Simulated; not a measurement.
# Ca2La2C3O9, r2SCAN: a self-consistent calculation at fixed positions

Program: an electronic-structure code (development build), plane waves with its own PAW datasets. The cell is a known structure type with other elements put in, at an estimated volume. It was generated, and needn't be a real material.

## Input

Lengths are in Å, energies in eV and positions fractional. Keys for the starting density, mixing and convergence are left out.

```yaml
crystal:
  lattice:
    - [-5.151489, 0.0, 0.0]
    - [0.0, -5.744009, 3.700908]
    - [0.0, 5.744009, 3.700908]
  atoms:
    - { symbol: Ca, position: [0.5, 0.7795, 0.2125] }
    - { symbol: Ca, position: [0.5, 0.2125, 0.7795] }
    - { symbol: La, position: [0.0, 0.9263, 0.9263] }
    - { symbol: La, position: [0.5, 0.6122, 0.6122] }
    - { symbol: C, position: [0.0, 0.8736, 0.4658] }
    - { symbol: C, position: [0.0, 0.4658, 0.8736] }
    - { symbol: O, position: [0.0, 0.8757, 0.2727] }
    - { symbol: O, position: [0.0, 0.2727, 0.8757] }
    - { symbol: O, position: [0.7739, 0.8696, 0.5608] }
    - { symbol: O, position: [0.2261, 0.5608, 0.8696] }
    - { symbol: O, position: [0.2261, 0.8696, 0.5608] }
    - { symbol: O, position: [0.7739, 0.5608, 0.8696] }
    - { symbol: C, position: [0.5, 0.2253, 0.2253] }
    - { symbol: O, position: [0.5, 0.0415, 0.0415] }
    - { symbol: O, position: [0.5, 0.2098, 0.4124] }
    - { symbol: O, position: [0.5, 0.4124, 0.2098] }
kpoints:
  mp_grid: { grid: [4, 3, 3], shift: [0.0, 0.0, 0.0] }
magnetization:
  spin_polarized: false
scf:
  occupations: { method: gaussian, width: 0.0178 }
  lower_state_search: "off"
hamiltonian:
  pseudopotentials: { kind: paw }
  xc: r2scan
basis:
  ecutwfc: 500
```

## Result

- Free energy: -22051.9635 eV per cell, -1378.2477 eV per atom (its zero depends on the PAW datasets)
- Energy extrapolated to zero smearing: -22051.9623 eV per cell
- Valence electrons: 108
- k-points at the start of the run: 12
- Spin: not polarised

Electrons near each atom are the smooth valence density's integral over a sphere (radii in Å: Ca 1.40, La 1.40, C 1.06, O 0.95). The spheres may overlap, only waves up to 11 Å⁻¹ are summed, and the values aren't ionic charges.

| Atom | Electrons |
|---|---|
| Ca 1 | 8.40 |
| Ca 2 | 8.40 |
| La 3 | 8.30 |
| La 4 | 8.42 |
| C 5 | 5.48 |
| C 6 | 5.48 |
| O 7 | 5.92 |
| O 8 | 5.92 |
| O 9 | 5.96 |
| O 10 | 5.96 |
| O 11 | 5.96 |
| O 12 | 5.96 |
| C 13 | 5.47 |
| O 14 | 5.91 |
| O 15 | 5.93 |
| O 16 | 5.93 |

Long-wave Fourier components of the smooth valence density, as its integral over the cell times exp(-iG·r), in electrons:

| h k l | d, Å | Re | Im |
|---|---|---|---|
| 0 0 1 | 6.222 | 6.56 | 8.53 |
| 0 1 0 | 6.222 | 6.56 | 8.53 |
| 0 1 -1 | 5.744 | -8.88 | 0.00 |
| 1 0 0 | 5.152 | -14.5 | 0.00 |
| 1 0 1 | 3.968 | 6.43 | 11.7 |
| 1 0 -1 | 3.968 | 6.43 | -11.7 |
| 1 1 0 | 3.968 | 6.43 | 11.7 |
| 1 -1 0 | 3.968 | 6.43 | -11.7 |
| 1 1 -1 | 3.835 | -11.7 | 0.00 |
| 1 -1 1 | 3.835 | -11.7 | 0.00 |
| 0 1 1 | 3.701 | -2.98 | -17.3 |
| 0 1 -2 | 3.401 | -1.88 | 12.9 |
| 0 2 -1 | 3.401 | -1.88 | -12.9 |
| 0 0 2 | 3.111 | -3.73 | 9.26 |

This state isn't known to be the ground state.
